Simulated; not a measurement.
# Cs4F24Bi4, PBE: a self-consistent calculation at fixed positions

Program: an electronic-structure code (development build), plane waves with its own PAW datasets. The cell is disordered. It was generated, and needn't be a real material.

## Input

Lengths are in Å, energies in eV and positions fractional. Keys for the starting density, mixing and convergence are left out.

```yaml
crystal:
  lattice:
    - [8.48894, 1.076113, 1.421084]
    - [1.125652, 8.834938, -1.419232]
    - [-0.542667, 0.407533, 8.115436]
  atoms:
    - { symbol: Cs, position: [0.926129, 0.638546, 0.007172] }
    - { symbol: Cs, position: [0.485609, 0.119932, 0.634283] }
    - { symbol: Cs, position: [0.985054, 0.213957, 0.544772] }
    - { symbol: Cs, position: [0.273749, 0.920738, 0.048452] }
    - { symbol: F, position: [0.268659, 0.415156, 0.912118] }
    - { symbol: F, position: [0.361836, 0.294517, 0.240863] }
    - { symbol: F, position: [0.515713, 0.115427, 0.122602] }
    - { symbol: F, position: [0.785587, 0.92558, 0.761902] }
    - { symbol: F, position: [0.770179, 0.135487, 0.83371] }
    - { symbol: F, position: [0.160611, 0.420547, 0.349672] }
    - { symbol: F, position: [0.879916, 0.083374, 0.217415] }
    - { symbol: F, position: [0.937656, 0.503034, 0.35349] }
    - { symbol: F, position: [0.080649, 0.283623, 0.174019] }
    - { symbol: F, position: [0.137143, 0.281204, 0.870307] }
    - { symbol: F, position: [0.562926, 0.232739, 0.300259] }
    - { symbol: F, position: [0.405026, 0.265589, 0.009369] }
    - { symbol: F, position: [0.941192, 0.902458, 0.311263] }
    - { symbol: F, position: [0.435159, 0.464736, 0.588242] }
    - { symbol: F, position: [0.745845, 0.863964, 0.394792] }
    - { symbol: F, position: [0.688882, 0.031798, 0.277282] }
    - { symbol: F, position: [0.351371, 0.476863, 0.384849] }
    - { symbol: F, position: [0.608713, 0.875656, 0.174709] }
    - { symbol: F, position: [0.911165, 0.986062, 0.007368] }
    - { symbol: F, position: [0.672307, 0.682634, 0.366678] }
    - { symbol: F, position: [0.985079, 0.974342, 0.790707] }
    - { symbol: F, position: [0.718021, 0.122636, 0.052066] }
    - { symbol: F, position: [0.250413, 0.456407, 0.143747] }
    - { symbol: F, position: [0.179476, 0.618558, 0.316514] }
    - { symbol: Bi, position: [0.016968, 0.743114, 0.582212] }
    - { symbol: Bi, position: [0.503596, 0.506463, 0.999114] }
    - { symbol: Bi, position: [0.379319, 0.740254, 0.571927] }
    - { symbol: Bi, position: [0.763533, 0.358374, 0.205812] }
kpoints:
  mp_grid: { grid: [2, 2, 3], shift: [0.0, 0.5, 0.0] }
magnetization:
  spin_polarized: false
scf:
  occupations: { method: fermi_dirac }
  lower_state_search: "off"
hamiltonian:
  pseudopotentials: { kind: paw }
  xc: pbe
basis:
  ecutwfc: 420
```

## Result

- Free energy: -91611.7130 eV per cell, -2862.8660 eV per atom (its zero depends on the PAW datasets)
- Energy extrapolated to zero smearing: -91611.1793 eV per cell
- Valence electrons: 264
- k-points at the start of the run: 6
- Spin: not polarised

Electrons near each atom are the smooth valence density's integral over a sphere (radii in Å: Cs 1.40, F 0.96, Bi 1.40). The spheres may overlap, only waves up to 11 Å⁻¹ are summed, and the values aren't ionic charges.

| Atom | Electrons |
|---|---|
| Cs 1 | 6.67 |
| Cs 2 | 6.68 |
| Cs 3 | 6.69 |
| Cs 4 | 6.67 |
| F 5 | 6.53 |
| F 6 | 6.50 |
| F 7 | 6.50 |
| F 8 | 6.58 |
| F 9 | 6.54 |
| F 10 | 6.50 |
| F 11 | 6.57 |
| F 12 | 6.58 |
| F 13 | 6.54 |
| F 14 | 6.54 |
| F 15 | 6.60 |
| F 16 | 6.55 |
| F 17 | 6.54 |
| F 18 | 6.56 |
| F 19 | 6.48 |
| F 20 | 6.48 |
| F 21 | 6.54 |
| F 22 | 6.52 |
| F 23 | 6.51 |
| F 24 | 6.52 |
| F 25 | 6.57 |
| F 26 | 6.53 |
| F 27 | 6.55 |
| F 28 | 6.60 |
| Bi 29 | 12.46 |
| Bi 30 | 12.54 |
| Bi 31 | 12.54 |
| Bi 32 | 12.46 |

Long-wave Fourier components of the smooth valence density, as the integral over the cell of the density times exp(-iG·r), in electrons:

| h k l | d, Å | Re | Im |
|---|---|---|---|
| 0 1 0 | 8.711 | -3.70 | -20.2 |
| 1 0 0 | 8.390 | -0.17 | 8.57 |
| 0 0 1 | 8.016 | 11.5 | -52.6 |
| 1 1 0 | 6.899 | 11.1 | 65.9 |
| 0 1 -1 | 6.370 | 28.9 | -55.2 |
| 1 0 1 | 6.226 | 7.25 | 12.8 |
| 0 1 1 | 5.519 | -8.89 | -20.9 |
| 1 0 -1 | 5.444 | -22.9 | -1.95 |
| 1 -1 0 | 5.443 | 18.6 | 37.3 |
| 1 1 -1 | 5.238 | -8.54 | -13.0 |
| 1 1 1 | 5.220 | 14.3 | 21.4 |
| 1 -1 1 | 4.924 | 19.0 | 11.6 |
| 0 2 0 | 4.356 | 7.44 | 14.6 |
| 1 2 0 | 4.296 | 15.8 | 16.7 |

This state isn't known to be the ground state.
